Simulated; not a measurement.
# BiRbO6Li6, r2SCAN: a self-consistent calculation at fixed positions

Program: an electronic-structure code (development build), plane waves with its own PAW datasets. The cell is a known structure type with other elements put in, at an estimated volume. It was generated, and needn't be a real material.

## Input

Lengths are in Å, energies in eV and positions fractional. Keys for the starting density, mixing and convergence are left out.

```yaml
crystal:
  lattice:
    - [4.21661, 2.434461, 2.436305]
    - [-4.21661, 2.434461, 2.436305]
    - [0.0, -4.868921, 2.436305]
  atoms:
    - { symbol: Bi, position: [0.0, 0.0, 0.0] }
    - { symbol: Rb, position: [0.5, 0.5, 0.5] }
    - { symbol: O, position: [0.2781, 0.9103, 0.2781] }
    - { symbol: O, position: [0.2781, 0.2781, 0.9103] }
    - { symbol: O, position: [0.9103, 0.2781, 0.2781] }
    - { symbol: O, position: [0.7219, 0.0897, 0.7219] }
    - { symbol: O, position: [0.0897, 0.7219, 0.7219] }
    - { symbol: O, position: [0.7219, 0.7219, 0.0897] }
    - { symbol: Li, position: [0.6549, 0.3451, 0.0] }
    - { symbol: Li, position: [0.0, 0.6549, 0.3451] }
    - { symbol: Li, position: [0.3451, 0.0, 0.6549] }
    - { symbol: Li, position: [0.3451, 0.6549, 0.0] }
    - { symbol: Li, position: [0.0, 0.3451, 0.6549] }
    - { symbol: Li, position: [0.6549, 0.0, 0.3451] }
kpoints:
  mp_grid: { grid: [4, 4, 4], shift: [0.5, 0.5, 0.5] }
magnetization:
  spin_polarized: false
scf:
  occupations: { method: gaussian, width: 0.1128 }
  lower_state_search: "off"
hamiltonian:
  pseudopotentials: { kind: paw }
  xc: r2scan
basis:
  ecutwfc: 500
```

## Result

- Free energy: -20341.3898 eV per cell, -1452.9564 eV per atom (its zero depends on the PAW datasets)
- Energy extrapolated to zero smearing: -20341.3898 eV per cell
- Valence electrons: 78
- k-points at the start of the run: 10
- Spin: not polarised

Electrons near each atom are the smooth valence density's integral over a sphere (radii in Å: Bi 1.40, Rb 1.40, O 0.95, Li 1.40). The spheres may overlap, only waves up to 11 Å⁻¹ are summed, and the values aren't ionic charges.

| Atom | Electrons |
|---|---|
| Bi 1 | 13.09 |
| Rb 2 | 7.51 |
| O 3 | 5.73 |
| O 4 | 5.73 |
| O 5 | 5.73 |
| O 6 | 5.73 |
| O 7 | 5.73 |
| O 8 | 5.73 |
| Li 9 | 3.77 |
| Li 10 | 3.77 |
| Li 11 | 3.77 |
| Li 12 | 3.77 |
| Li 13 | 3.77 |
| Li 14 | 3.77 |

Long-wave Fourier components of the smooth valence density, as its integral over the cell times exp(-iG·r), in electrons:

| h k l | d, Å | Re | Im |
|---|---|---|---|
| 0 0 1 | 5.166 | 9.83 | 0.00 |
| 0 1 0 | 5.166 | 9.83 | 0.00 |
| 1 0 0 | 5.166 | 9.83 | 0.00 |
| 1 0 -1 | 4.217 | 5.65 | 0.00 |
| 1 -1 0 | 4.217 | 5.65 | 0.00 |
| 0 1 -1 | 4.217 | 5.65 | 0.00 |
| 0 1 1 | 3.268 | 10.7 | 0.00 |
| 1 0 1 | 3.268 | 10.7 | 0.00 |
| 1 1 0 | 3.268 | 10.7 | 0.00 |
| 1 -1 1 | 3.267 | 15.3 | 0.00 |
| 1 -1 -1 | 3.267 | 15.3 | 0.00 |
| 1 1 -1 | 3.267 | 15.3 | 0.00 |
| 0 0 2 | 2.583 | -1.05 | 0.00 |
| 0 2 0 | 2.583 | -1.05 | 0.00 |

This state isn't known to be the ground state.
